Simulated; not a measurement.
# Si2Ba2Zn2, PBE: a self-consistent calculation at fixed positions

Program: an electronic-structure code (development build), plane waves with its own PAW datasets. The cell is a known structure type with other elements put in, then strained and with its atoms displaced. It was generated, and needn't be a real material.

## Input

Lengths are in Å, energies in eV and positions fractional. Keys for the starting density, mixing and convergence are left out.

```yaml
crystal:
  lattice:
    - [4.488002, -0.006362, 0.013082]
    - [-2.249511, 3.850969, -0.00351]
    - [0.028339, 0.007581, 9.538055]
  atoms:
    - { symbol: Si, position: [0.36782, 0.666581, 0.24902] }
    - { symbol: Si, position: [0.692886, 0.346047, 0.747112] }
    - { symbol: Ba, position: [0.018105, 0.980739, 0.998818] }
    - { symbol: Ba, position: [0.996562, 0.979115, 0.499985] }
    - { symbol: Zn, position: [0.317502, 0.72146, 0.739915] }
    - { symbol: Zn, position: [0.665776, 0.323148, 0.246652] }
kpoints:
  mp_grid: { grid: [5, 5, 2], shift: [0.5, 0.5, 0.0] }
magnetization:
  spin_polarized: false
scf:
  occupations: { method: fermi_dirac }
  lower_state_search: "off"
hamiltonian:
  pseudopotentials: { kind: paw }
  xc: pbe
basis:
  ecutwfc: 420
```

## Result

- Free energy: -19810.8493 eV per cell, -3301.8082 eV per atom (its zero depends on the PAW datasets)
- Energy extrapolated to zero smearing: -19810.8214 eV per cell
- Valence electrons: 52
- k-points at the start of the run: 26
- Spin: not polarised

Electrons near each atom are the smooth valence density's integral over a sphere (radii in Å: Si 1.40, Ba 1.40, Zn 1.40). The spheres may overlap, only waves up to 11 Å⁻¹ are summed, and the values aren't ionic charges.

| Atom | Electrons |
|---|---|
| Si 1 | 3.18 |
| Si 2 | 3.22 |
| Ba 3 | 7.38 |
| Ba 4 | 7.38 |
| Zn 5 | 11.31 |
| Zn 6 | 11.26 |

Long-wave Fourier components of the smooth valence density, as the integral over the cell of the density times exp(-iG·r), in electrons:

| h k l | d, Å | Re | Im |
|---|---|---|---|
| 0 0 1 | 9.538 | -0.54 | 0.04 |
| 0 0 2 | 4.769 | -13.1 | -1.76 |
| 1 -1 0 | 3.882 | -4.90 | -4.01 |
| 1 0 0 | 3.872 | -0.75 | -0.51 |
| 0 1 0 | 3.848 | 1.89 | 2.17 |
| 1 -1 1 | 3.601 | -9.55 | -3.97 |
| 1 0 1 | 3.595 | 13.6 | 1.51 |
| 1 -1 -1 | 3.590 | 10.1 | 1.92 |
| 1 0 -1 | 3.580 | -13.3 | -1.39 |
| 0 1 1 | 3.570 | -14.3 | 1.59 |
| 0 1 -1 | 3.566 | 14.4 | -3.12 |
| 0 0 3 | 3.179 | 1.13 | 0.22 |
| 1 -1 2 | 3.017 | 19.6 | 2.14 |
| 1 0 2 | 3.015 | 15.1 | 0.49 |

This state isn't known to be the ground state.
